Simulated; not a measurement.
# BaP2O8Zn, r2SCAN: a self-consistent calculation at fixed positions

Program: an electronic-structure code (development build), plane waves with its own PAW datasets. The cell is a known structure type with other elements put in, at an estimated volume. It was generated, and needn't be a real material.

## Input

Lengths are in Å, energies in eV and positions fractional. Keys for the starting density, mixing and convergence are left out.

```yaml
crystal:
  lattice:
    - [5.216308, 0.0, 0.0]
    - [-2.608154, 4.517456, 0.0]
    - [0.0, 0.0, 7.819211]
  atoms:
    - { symbol: Ba, position: [0.0, 0.0, 0.0] }
    - { symbol: P, position: [0.3333, 0.6667, 0.732] }
    - { symbol: P, position: [0.6667, 0.3333, 0.268] }
    - { symbol: O, position: [0.3333, 0.6667, 0.9298] }
    - { symbol: O, position: [0.6667, 0.3333, 0.0702] }
    - { symbol: Zn, position: [0.0, 0.0, 0.5] }
    - { symbol: O, position: [0.1745, 0.349, 0.6655] }
    - { symbol: O, position: [0.651, 0.8255, 0.6655] }
    - { symbol: O, position: [0.1745, 0.8255, 0.6655] }
    - { symbol: O, position: [0.349, 0.1745, 0.3345] }
    - { symbol: O, position: [0.8255, 0.651, 0.3345] }
    - { symbol: O, position: [0.8255, 0.1745, 0.3345] }
kpoints:
  mp_grid: { grid: [4, 4, 3], shift: [0.0, 0.0, 0.0] }
magnetization:
  spin_polarized: false
scf:
  occupations: { method: fermi_dirac }
  lower_state_search: "off"
hamiltonian:
  pseudopotentials: { kind: paw }
  xc: r2scan
basis:
  ecutwfc: 500
```

## Result

- Free energy: -15362.2651 eV per cell, -1280.1888 eV per atom (its zero depends on the PAW datasets)
- Energy extrapolated to zero smearing: -15362.1024 eV per cell
- Valence electrons: 80
- k-points at the start of the run: 17
- Spin: not polarised

Electrons near each atom are the smooth valence density's integral over a sphere (radii in Å: Ba 1.40, P 1.39, O 0.95, Zn 1.40). The spheres may overlap, only waves up to 11 Å⁻¹ are summed, and the values aren't ionic charges.

| Atom | Electrons |
|---|---|
| Ba 1 | 7.27 |
| P 2 | 9.91 |
| P 3 | 9.91 |
| O 4 | 5.82 |
| O 5 | 5.82 |
| Zn 6 | 11.59 |
| O 7 | 5.87 |
| O 8 | 5.87 |
| O 9 | 5.87 |
| O 10 | 5.87 |
| O 11 | 5.87 |
| O 12 | 5.87 |

Long-wave Fourier components of the smooth valence density, as its integral over the cell times exp(-iG·r), in electrons:

| h k l | d, Å | Re | Im |
|---|---|---|---|
| 0 0 1 | 7.819 | -11.1 | 0.00 |
| 0 1 0 | 4.518 | 11.0 | 0.00 |
| 1 0 0 | 4.518 | 11.0 | 0.00 |
| 1 -1 0 | 4.518 | 11.0 | 0.00 |
| 0 1 1 | 3.912 | -26.9 | 0.00 |
| 0 1 -1 | 3.912 | 5.93 | 0.00 |
| 1 0 1 | 3.912 | 5.93 | 0.00 |
| 1 0 -1 | 3.912 | -26.9 | 0.00 |
| 1 -1 1 | 3.912 | -26.9 | 0.00 |
| 1 -1 -1 | 3.912 | 5.93 | 0.00 |
| 0 0 2 | 3.910 | 1.34 | 0.00 |
| 0 1 2 | 2.956 | 10.7 | 0.00 |
| 0 1 -2 | 2.956 | 6.66 | 0.00 |
| 1 0 2 | 2.956 | 6.66 | 0.00 |

This state isn't known to be the ground state.
